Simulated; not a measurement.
# Br6Cr2Cs2, a composed functional: a self-consistent calculation at fixed positions

Program: an electronic-structure code (development build), plane waves with its own PAW datasets. The cell is strained, with displaced atoms. It was generated, and needn't be a real material.

## Input

Lengths are in Å, energies in eV and positions fractional. Keys for the starting density, mixing and convergence are left out.

```yaml
crystal:
  lattice:
    - [3.603299, 6.605503, 0.209539]
    - [-3.835995, 6.73985, 0.244729]
    - [-0.030172, 0.224874, 6.341993]
  atoms:
    - { symbol: Br, position: [0.177296, 0.664368, 0.255631] }
    - { symbol: Br, position: [0.36132, 0.83155, 0.753336] }
    - { symbol: Br, position: [0.1783, 0.183383, 0.286026] }
    - { symbol: Br, position: [0.852637, 0.272369, 0.765699] }
    - { symbol: Br, position: [0.649602, 0.203899, 0.282473] }
    - { symbol: Br, position: [0.870872, 0.855416, 0.762321] }
    - { symbol: Cr, position: [0.009032, 0.98852, 0.024781] }
    - { symbol: Cr, position: [0.011145, 0.968168, 0.454866] }
    - { symbol: Cs, position: [0.362505, 0.304141, 0.717837] }
    - { symbol: Cs, position: [0.670915, 0.665204, 0.223439] }
kpoints:
  mp_grid: { grid: [3, 3, 3], shift: [0.0, 0.5, 0.5] }
magnetization:
  spin_polarized: false
scf:
  occupations: { method: cold, width: 0.0148 }
  lower_state_search: "off"
hamiltonian:
  pseudopotentials: { kind: paw }
  xc: { exchange: r2scan, correlation: pbe }
basis:
  ecutwfc: 500
```

## Result

- Free energy: -34899.1888 eV per cell, -3489.9189 eV per atom (its zero depends on the PAW datasets)
- Energy extrapolated to zero smearing: -34899.1888 eV per cell
- Valence electrons: 88
- k-points at the start of the run: 14
- Spin: not polarised

Electrons near each atom are the smooth valence density's integral over a sphere (radii in Å: Br 1.40, Cr 1.40, Cs 1.40). The spheres may overlap, only waves up to 11 Å⁻¹ are summed, and the values aren't ionic charges.

| Atom | Electrons |
|---|---|
| Br 1 | 6.22 |
| Br 2 | 6.12 |
| Br 3 | 6.12 |
| Br 4 | 6.19 |
| Br 5 | 6.15 |
| Br 6 | 6.21 |
| Cr 7 | 13.02 |
| Cr 8 | 13.06 |
| Cs 9 | 6.70 |
| Cs 10 | 6.69 |

Long-wave Fourier components of the smooth valence density, as its integral over the cell times exp(-iG·r), in electrons:

| h k l | d, Å | Re | Im |
|---|---|---|---|
| 1 1 0 | 6.657 | 26.5 | 3.07 |
| 0 1 0 | 6.591 | 25.9 | 0.76 |
| 1 0 0 | 6.397 | 22.8 | -2.17 |
| 0 0 1 | 6.330 | -1.43 | -5.24 |
| 1 1 1 | 4.755 | -0.41 | -6.12 |
| 0 1 1 | 4.662 | 2.24 | 2.03 |
| 1 0 1 | 4.561 | 1.09 | -1.61 |
| 0 1 -1 | 4.475 | -2.20 | 2.32 |
| 1 0 -1 | 4.441 | 1.13 | 6.81 |
| 1 1 -1 | 4.437 | 1.92 | -0.15 |
| 1 2 0 | 3.871 | 22.4 | 4.06 |
| 2 1 0 | 3.754 | 22.4 | 4.18 |
| 1 -1 0 | 3.718 | 21.5 | -4.44 |
| 1 2 1 | 3.401 | 1.67 | -5.54 |

This state isn't known to be the ground state.
